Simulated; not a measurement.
# Hg4Br4S4Cu4, r2SCAN +U: a self-consistent calculation at fixed positions

Program: an electronic-structure code (development build), plane waves with its own PAW datasets. The cell is strained, with displaced atoms. It was generated, and needn't be a real material.

## Input

Lengths are in Å, energies in eV and positions fractional. Keys for the starting density, mixing and convergence are left out.

```yaml
crystal:
  lattice:
    - [9.999583, 0.056769, 0.086841]
    - [0.052089, 9.206847, -0.015216]
    - [0.035903, -0.006856, 4.174886]
  atoms:
    - { symbol: Hg, position: [0.249177, 0.257384, 0.520995] }
    - { symbol: Hg, position: [0.755868, 0.756716, 0.480397] }
    - { symbol: Br, position: [0.262114, 0.984415, 0.021687] }
    - { symbol: Br, position: [0.747111, 0.013019, 0.980052] }
    - { symbol: Hg, position: [0.490272, 0.489916, 0.52405] }
    - { symbol: Hg, position: [0.99546, 0.507659, 0.49229] }
    - { symbol: S, position: [0.501317, 0.23218, 0.494177] }
    - { symbol: S, position: [0.505446, 0.759846, 0.526997] }
    - { symbol: S, position: [0.960307, 0.755058, 0.533821] }
    - { symbol: S, position: [0.022449, 0.225134, 0.499125] }
    - { symbol: Br, position: [0.250135, 0.532689, 0.014966] }
    - { symbol: Br, position: [0.741245, 0.468817, 0.97229] }
    - { symbol: Cu, position: [0.569075, 0.188675, 0.018335] }
    - { symbol: Cu, position: [0.412511, 0.805294, 0.991815] }
    - { symbol: Cu, position: [0.060329, 0.791927, 0.998443] }
    - { symbol: Cu, position: [0.911764, 0.195666, 0.028605] }
kpoints:
  mp_grid: { grid: [2, 2, 4], shift: [0.5, 0.5, 0.0] }
magnetization:
  spin_polarized: false
scf:
  occupations: { method: fermi_dirac, width: 0.0348 }
  lower_state_search: "off"
hamiltonian:
  pseudopotentials: { kind: paw }
  xc: r2scan
  hubbard: { projectors: atomic, sites: [{ species: Cu, l: d, u_eff: 2.31 }] }
basis:
  ecutwfc: 500
```

## Result

- Free energy: -96634.2536 eV per cell, -6039.6408 eV per atom (its zero depends on the PAW datasets)
- Energy extrapolated to zero smearing: -96634.2536 eV per cell
- Valence electrons: 208
- k-points at the start of the run: 8
- Spin: not polarised

Electrons near each atom are the smooth valence density's integral over a sphere (radii in Å: Hg 1.40, Br 1.40, S 1.32, Cu 1.40). The spheres may overlap, only waves up to 11 Å⁻¹ are summed, and the values aren't ionic charges.

| Atom | Electrons |
|---|---|
| Hg 1 | 18.61 |
| Hg 2 | 18.87 |
| Br 3 | 6.19 |
| Br 4 | 6.17 |
| Hg 5 | 18.59 |
| Hg 6 | 18.56 |
| S 7 | 5.50 |
| S 8 | 5.40 |
| S 9 | 5.90 |
| S 10 | 5.40 |
| Br 11 | 6.06 |
| Br 12 | 6.07 |
| Cu 13 | 18.66 |
| Cu 14 | 18.69 |
| Cu 15 | 18.33 |
| Cu 16 | 18.41 |

Eigenvalues of the Hubbard occupation matrices (for one spin):

- Cu 13 3d: 0.98 0.99 0.99 0.99 1.00
- Cu 14 3d: 0.98 0.99 0.99 0.99 1.00
- Cu 15 3d: 0.98 0.99 0.99 1.00 1.00
- Cu 16 3d: 0.98 0.99 0.99 0.99 1.00

Long-wave Fourier components of the smooth valence density, as its integral over the cell times exp(-iG·r), in electrons:

| h k l | d, Å | Re | Im |
|---|---|---|---|
| 1 0 0 | 9.998 | -0.07 | 1.20 |
| 0 1 0 | 9.206 | -11.4 | 0.62 |
| 1 1 0 | 6.811 | -5.66 | 7.99 |
| 1 -1 0 | 6.734 | 1.52 | -1.74 |
| 2 0 0 | 4.999 | 35.2 | 10.3 |
| 0 2 0 | 4.603 | -50.4 | -1.13 |
| 2 1 0 | 4.414 | -22.6 | 1.69 |
| 2 -1 0 | 4.372 | -12.7 | -0.79 |
| 1 2 0 | 4.199 | 13.4 | -4.69 |
| 0 0 1 | 4.174 | 6.25 | -0.48 |
| 1 -2 0 | 4.163 | -20.4 | 2.98 |
| 1 0 1 | 3.876 | 3.29 | -3.41 |
| 1 0 -1 | 3.829 | -5.28 | 4.72 |
| 0 1 -1 | 3.807 | 51.4 | 4.60 |

This state isn't known to be the ground state.
